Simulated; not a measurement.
# VNi2, PBEsol with spin-orbit coupling: a self-consistent calculation at fixed positions

Program: an electronic-structure code (development build), plane waves with its own PAW datasets. The cell is strained, with displaced atoms. It was generated, and needn't be a real material.

## Input

Lengths are in Å, energies in eV and positions fractional. Keys for the starting density, mixing and convergence are left out.

```yaml
crystal:
  lattice:
    - [0.014944, 0.022718, 3.547586]
    - [2.550313, -0.008177, 0.010775]
    - [1.255477, 3.864218, -1.743949]
  atoms:
    - { symbol: V, position: [0.001064, 0.998539, 0.017568], spin: 2, spin_axis: [0.28395, 0.87396, -0.39442] }
    - { symbol: Ni, position: [0.340631, 0.67218, 0.676535], spin: 2, spin_axis: [0.28395, 0.87396, -0.39442] }
    - { symbol: Ni, position: [0.676753, 0.344966, 0.339143], spin: 2, spin_axis: [0.28395, 0.87396, -0.39442] }
kpoints:
  mp_grid: { grid: [6, 7, 5], shift: [0.5, 0.0, 0.0] }
magnetization:
  noncollinear: true
  spin_orbit: true
scf:
  occupations: { method: fermi_dirac }
hamiltonian:
  pseudopotentials: { kind: paw_fr }
  xc: pbesol
basis:
  ecutwfc: 420
```

## Result

- Free energy: -14496.6675 eV per cell, -4832.2225 eV per atom (its zero depends on the PAW datasets)
- Energy extrapolated to zero smearing: -14496.6239 eV per cell
- Valence electrons: 49
- k-points at the start of the run: 210
- Spin: spinor wavefunctions, with every site's spin moment under 0.01 μB

Electrons near each atom are the smooth valence density's integral over a sphere (radii in Å: V 1.40, Ni 1.38). The spheres may overlap, only waves up to 11 Å⁻¹ are summed, and the values aren't ionic charges.

| Atom | Electrons |
|---|---|
| V 1 | 12.53 |
| Ni 2 | 17.98 |
| Ni 3 | 18.01 |

Long-wave Fourier components of the smooth valence density, as the integral over the cell of the density times exp(-iG·r), in electrons:

| h k l | d, Å | Re | Im |
|---|---|---|---|
| 0 0 1 | 3.879 | -5.01 | -0.35 |
| 1 0 0 | 3.242 | -5.08 | 0.70 |
| 1 0 -1 | 3.211 | -5.89 | 0.99 |
| 0 1 0 | 2.427 | -5.53 | 0.74 |
| 0 1 1 | 2.418 | -4.98 | 0.53 |
| 1 0 1 | 2.103 | 27.5 | -2.95 |
| 1 1 0 | 2.079 | 27.2 | -2.31 |
| 1 0 -2 | 2.077 | 27.2 | 2.20 |
| 1 -1 -1 | 2.062 | 27.1 | 1.58 |
| 0 0 2 | 1.940 | -5.24 | -0.16 |
| 1 1 1 | 1.834 | -4.76 | 1.01 |
| 1 1 -1 | 1.831 | -3.92 | 1.10 |
| 1 -1 0 | 1.831 | -4.42 | -0.08 |
| 0 1 -1 | 1.822 | 24.1 | 0.50 |

This state isn't known to be the ground state.
